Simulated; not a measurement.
# Cl8Tl2PdHg2, PBE: a self-consistent calculation at fixed positions

Program: an electronic-structure code (development build), plane waves with its own PAW datasets. The cell matches entry 1530144 of the Crystallography Open Database, at 0.988 times its volume per atom.

## Input

Lengths are in Å, energies in eV and positions fractional. Keys for the starting density, mixing and convergence are left out.

```yaml
crystal:
  lattice:
    - [5.655418, 3.350031, 0.0]
    - [5.655418, -3.350031, 0.0]
    - [3.212992, 0.0, -9.164605]
  atoms:
    - { symbol: Cl, position: [0.9177, 0.9177, 0.695] }
    - { symbol: Cl, position: [0.0823, 0.0823, 0.305] }
    - { symbol: Tl, position: [0.3982, 0.3982, 0.8356] }
    - { symbol: Tl, position: [0.6018, 0.6018, 0.1644] }
    - { symbol: Pd, position: [0.0, 0.0, 0.0] }
    - { symbol: Cl, position: [0.3494, 0.3494, 0.494] }
    - { symbol: Cl, position: [0.6506, 0.6506, 0.506] }
    - { symbol: Hg, position: [0.134, 0.134, 0.5993] }
    - { symbol: Hg, position: [0.866, 0.866, 0.4007] }
    - { symbol: Cl, position: [0.8965, 0.3759, 0.8711] }
    - { symbol: Cl, position: [0.6241, 0.1035, 0.1289] }
    - { symbol: Cl, position: [0.1035, 0.6241, 0.1289] }
    - { symbol: Cl, position: [0.3759, 0.8965, 0.8711] }
kpoints:
  mp_grid: { grid: [3, 3, 2], shift: [0.0, 0.0, 0.0] }
magnetization:
  spin_polarized: false
scf:
  occupations: { method: fermi_dirac }
  lower_state_search: "off"
hamiltonian:
  pseudopotentials: { kind: paw }
  xc: pbe
basis:
  ecutwfc: 420
```

## Result

- Free energy: -66133.4560 eV per cell, -5087.1889 eV per atom (its zero depends on the PAW datasets)
- Energy extrapolated to zero smearing: -66133.4559 eV per cell
- Valence electrons: 140
- k-points at the start of the run: 8
- Spin: not polarised

Electrons near each atom are the smooth valence density's integral over a sphere (radii in Å: Cl 1.28, Tl 1.40, Pd 1.40, Hg 1.40). The spheres may overlap, only waves up to 11 Å⁻¹ are summed, and the values aren't ionic charges.

| Atom | Electrons |
|---|---|
| Cl 1 | 6.22 |
| Cl 2 | 6.22 |
| Tl 3 | 11.11 |
| Tl 4 | 11.11 |
| Pd 5 | 17.48 |
| Cl 6 | 6.22 |
| Cl 7 | 6.22 |
| Hg 8 | 18.58 |
| Hg 9 | 18.58 |
| Cl 10 | 6.24 |
| Cl 11 | 6.24 |
| Cl 12 | 6.24 |
| Cl 13 | 6.24 |

Long-wave Fourier components of the smooth valence density, as its integral over the cell times exp(-iG·r), in electrons:

| h k l | d, Å | Re | Im |
|---|---|---|---|
| 0 0 1 | 9.165 | -0.67 | 0.00 |
| 0 1 0 | 5.675 | 25.9 | 0.00 |
| 1 0 0 | 5.675 | 25.9 | 0.00 |
| 1 1 1 | 5.465 | 31.3 | 0.00 |
| 1 1 0 | 5.337 | 16.5 | 0.00 |
| 0 1 1 | 5.256 | 13.1 | 0.00 |
| 1 0 1 | 5.256 | 13.1 | 0.00 |
| 0 0 2 | 4.582 | 17.0 | 0.00 |
| 0 1 -1 | 4.484 | -25.8 | 0.00 |
| 1 0 -1 | 4.484 | -25.8 | 0.00 |
| 1 1 2 | 4.238 | -16.4 | 0.00 |
| 1 1 -1 | 4.064 | 9.58 | 0.00 |
| 0 1 2 | 3.918 | 7.42 | 0.00 |
| 1 0 2 | 3.918 | 7.42 | 0.00 |

This state isn't known to be the ground state.
